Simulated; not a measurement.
# Na2S4Cr2, PBE: a self-consistent calculation at fixed positions

Program: an electronic-structure code (development build), plane waves with its own PAW datasets. The cell is a crystal's, with a point defect. It was generated, and needn't be a real material. It carries a charge of -2 e.

## Input

Lengths are in Å, energies in eV and positions fractional. Keys for the starting density, mixing and convergence are left out.

```yaml
crystal:
  lattice:
    - [5.231582, 2.993766, -0.050713]
    - [-1.761302, 3.023975, 0.001298]
    - [-1.800389, 0.988181, 6.393621]
  atoms:
    - { symbol: Na, position: [0.260331, 0.224539, 0.516887] }
    - { symbol: S, position: [0.729323, 0.737234, 0.500456] }
    - { symbol: Na, position: [0.132301, 0.608154, 0.805557] }
    - { symbol: S, position: [0.651282, 0.085482, 0.819361] }
    - { symbol: S, position: [0.35424, 0.922546, 0.178492] }
    - { symbol: S, position: [0.8692, 0.432208, 0.199078] }
    - { symbol: Cr, position: [0.004082, 0.970359, 0.023759] }
    - { symbol: Cr, position: [0.506421, 0.507658, 0.008186] }
kpoints:
  mp_grid: { grid: [3, 5, 3], shift: [0.5, 0.0, 0.5] }
magnetization:
  spin_polarized: false
scf:
  occupations: { method: gaussian, width: 0.0361 }
  lower_state_search: "off"
hamiltonian:
  pseudopotentials: { kind: paw }
  xc: pbe
total_charge: -2
basis:
  ecutwfc: 420
```

## Result

- Free energy: -13316.2651 eV per cell, -1664.5331 eV per atom (its zero depends on the PAW datasets)
- Energy extrapolated to zero smearing: -13316.2619 eV per cell
- Valence electrons: 72
- k-points at the start of the run: 23
- Spin: not polarised

Electrons near each atom are the smooth valence density's integral over a sphere (radii in Å: Na 1.40, S 1.32, Cr 1.40). The spheres may overlap, only waves up to 11 Å⁻¹ are summed, and the values aren't ionic charges.

| Atom | Electrons |
|---|---|
| Na 1 | 8.38 |
| S 2 | 5.30 |
| Na 3 | 8.84 |
| S 4 | 5.57 |
| S 5 | 5.71 |
| S 6 | 5.62 |
| Cr 7 | 14.05 |
| Cr 8 | 13.84 |

Long-wave Fourier components of the smooth valence density, as the integral over the cell of the density times exp(-iG·r), in electrons:

| h k l | d, Å | Re | Im |
|---|---|---|---|
| 0 0 1 | 6.384 | 20.7 | 1.33 |
| 1 0 0 | 5.938 | 1.82 | -5.16 |
| 1 0 -1 | 4.776 | -1.34 | 1.35 |
| 1 0 1 | 4.018 | 4.42 | 3.56 |
| 0 1 1 | 3.376 | -3.01 | 3.76 |
| 0 1 0 | 3.374 | -2.04 | 1.66 |
| 0 0 2 | 3.192 | 17.4 | -2.77 |
| 1 0 -2 | 3.037 | -3.61 | -1.52 |
| 1 -1 -1 | 3.003 | 8.42 | 4.39 |
| 1 1 0 | 2.983 | 7.64 | 3.61 |
| 2 0 0 | 2.969 | 7.51 | -4.92 |
| 2 0 -1 | 2.888 | 13.7 | 0.18 |
| 1 -1 0 | 2.887 | 13.9 | -3.27 |
| 1 1 1 | 2.870 | 13.9 | 1.24 |

This state isn't known to be the ground state. Spin polarisation was switched off, and a magnetic state may lie much lower.
